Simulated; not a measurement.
# F6MgCo, r2SCAN: a self-consistent calculation at fixed positions

Program: an electronic-structure code (development build), plane waves with its own PAW datasets. The cell is a known structure type with other elements put in, then strained and with its atoms displaced. It was generated, and needn't be a real material.

## Input

Lengths are in Å, energies in eV and positions fractional. Keys for the starting density, mixing and convergence are left out.

```yaml
crystal:
  lattice:
    - [2.523413, 4.379719, 0.004512]
    - [-2.543496, 4.391314, 0.003906]
    - [0.007241, -2.919292, 4.575357]
  atoms:
    - { symbol: F, position: [0.249337, 0.624738, 0.787539] }
    - { symbol: F, position: [0.897259, 0.243342, 0.77266] }
    - { symbol: F, position: [0.610041, 0.915901, 0.776788] }
    - { symbol: F, position: [0.762073, 0.390976, 0.240504] }
    - { symbol: F, position: [0.101615, 0.753332, 0.236603] }
    - { symbol: F, position: [0.385212, 0.097716, 0.222583] }
    - { symbol: Mg, position: [0.510319, 0.491665, 0.498583] }
    - { symbol: Co, position: [0.002611, 0.998222, 0.013788] }
kpoints:
  mp_grid: { grid: [4, 4, 4], shift: [0.5, 0.5, 0.0] }
magnetization:
  spin_polarized: false
scf:
  occupations: { method: fermi_dirac }
  lower_state_search: "off"
hamiltonian:
  pseudopotentials: { kind: paw }
  xc: r2scan
basis:
  ecutwfc: 500
```

## Result

- Free energy: -11918.5148 eV per cell, -1489.8144 eV per atom (its zero depends on the PAW datasets)
- Energy extrapolated to zero smearing: -11918.3988 eV per cell
- Valence electrons: 69
- k-points at the start of the run: 32
- Spin: not polarised

Electrons near each atom are the smooth valence density's integral over a sphere (radii in Å: F 0.96, Mg 1.40, Co 1.39). The spheres may overlap, only waves up to 11 Å⁻¹ are summed, and the values aren't ionic charges.

| Atom | Electrons |
|---|---|
| F 1 | 6.66 |
| F 2 | 6.67 |
| F 3 | 6.65 |
| F 4 | 6.67 |
| F 5 | 6.68 |
| F 6 | 6.67 |
| Mg 7 | 9.20 |
| Co 8 | 17.22 |

Long-wave Fourier components of the smooth valence density, as its integral over the cell times exp(-iG·r), in electrons:

| h k l | d, Å | Re | Im |
|---|---|---|---|
| 0 0 1 | 4.578 | 11.6 | -1.50 |
| 0 1 0 | 4.188 | 7.65 | -0.27 |
| 1 1 -1 | 4.175 | 7.36 | 0.95 |
| 1 0 0 | 4.173 | 7.01 | 0.18 |
| 0 1 -1 | 3.701 | 23.6 | 1.05 |
| 1 1 0 | 3.699 | 24.0 | -0.39 |
| 1 0 -1 | 3.690 | 23.3 | 0.08 |
| 0 1 1 | 2.707 | 16.6 | 0.62 |
| 1 0 1 | 2.704 | 15.3 | -2.83 |
| 1 1 -2 | 2.701 | 16.1 | 0.48 |
| 1 2 -1 | 2.537 | 2.17 | 1.37 |
| 1 -1 0 | 2.533 | 2.38 | -1.32 |
| 2 1 -1 | 2.527 | 5.46 | 0.35 |
| 1 1 1 | 2.330 | 3.23 | 0.05 |

This state isn't known to be the ground state.
